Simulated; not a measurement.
# I6Y2, a composed functional: a self-consistent calculation at fixed positions

Program: an electronic-structure code (development build), plane waves with its own PAW datasets. The cell is strained, with displaced atoms. It was generated, and needn't be a real material.

## Input

Lengths are in Å, energies in eV and positions fractional. Keys for the starting density, mixing and convergence are left out.

```yaml
crystal:
  lattice:
    - [7.57797, -0.000266, 0.000217]
    - [-3.789215, 6.557106, -0.003602]
    - [-3.78886, 2.18204, 7.037044]
  atoms:
    - { symbol: I, position: [0.027116, 0.570428, 0.229975] }
    - { symbol: I, position: [0.394805, 0.22325, 0.260861] }
    - { symbol: I, position: [0.744459, 0.963696, 0.219171] }
    - { symbol: I, position: [0.906149, 0.351112, 0.77082] }
    - { symbol: I, position: [0.678136, 0.780112, 0.744363] }
    - { symbol: I, position: [0.228154, 0.060771, 0.70133] }
    - { symbol: "Y", position: [0.205984, 0.815494, 0.547196] }
    - { symbol: "Y", position: [0.8528, 0.184106, 0.4655] }
kpoints:
  mp_grid: { grid: [3, 3, 3], shift: [0.0, 0.0, 0.0] }
magnetization:
  spin_polarized: false
scf:
  occupations: { method: fermi_dirac }
  lower_state_search: "off"
hamiltonian:
  pseudopotentials: { kind: paw }
  xc: { exchange: r2scan, correlation: pbesol }
basis:
  ecutwfc: 500
```

## Result

- Free energy: -52971.5517 eV per cell, -6621.4440 eV per atom (its zero depends on the PAW datasets)
- Energy extrapolated to zero smearing: -52971.5517 eV per cell
- Valence electrons: 124
- k-points at the start of the run: 14
- Spin: not polarised

Electrons near each atom are the smooth valence density's integral over a sphere (radii in Å: I 1.40, Y 1.40). The spheres may overlap, only waves up to 11 Å⁻¹ are summed, and the values aren't ionic charges.

| Atom | Electrons |
|---|---|
| I 1 | 15.19 |
| I 2 | 15.13 |
| I 3 | 15.17 |
| I 4 | 15.11 |
| I 5 | 15.15 |
| I 6 | 15.28 |
| Y 7 | 8.71 |
| Y 8 | 8.86 |

Long-wave Fourier components of the smooth valence density, as the integral over the cell of the density times exp(-iG·r), in electrons:

| h k l | d, Å | Re | Im |
|---|---|---|---|
| 0 0 1 | 7.038 | -16.9 | 0.15 |
| 1 -1 -1 | 6.265 | 5.41 | -3.12 |
| 1 0 0 | 6.265 | 17.9 | 8.92 |
| 0 1 0 | 6.264 | 18.3 | -7.94 |
| 1 -1 0 | 5.574 | -9.49 | 0.65 |
| 1 0 -1 | 5.574 | -2.56 | 4.12 |
| 0 1 1 | 5.567 | -16.9 | 6.03 |
| 0 1 -1 | 4.114 | -3.82 | -1.50 |
| 1 0 1 | 4.112 | -3.42 | 12.1 |
| 1 -1 -2 | 4.112 | -0.92 | 4.84 |
| 2 -1 -1 | 3.789 | 1.12 | -5.80 |
| 1 -2 -1 | 3.787 | -37.8 | 6.00 |
| 1 1 0 | 3.786 | -24.3 | -2.63 |
| 1 -1 1 | 3.552 | 1.66 | 10.9 |

This state isn't known to be the ground state.
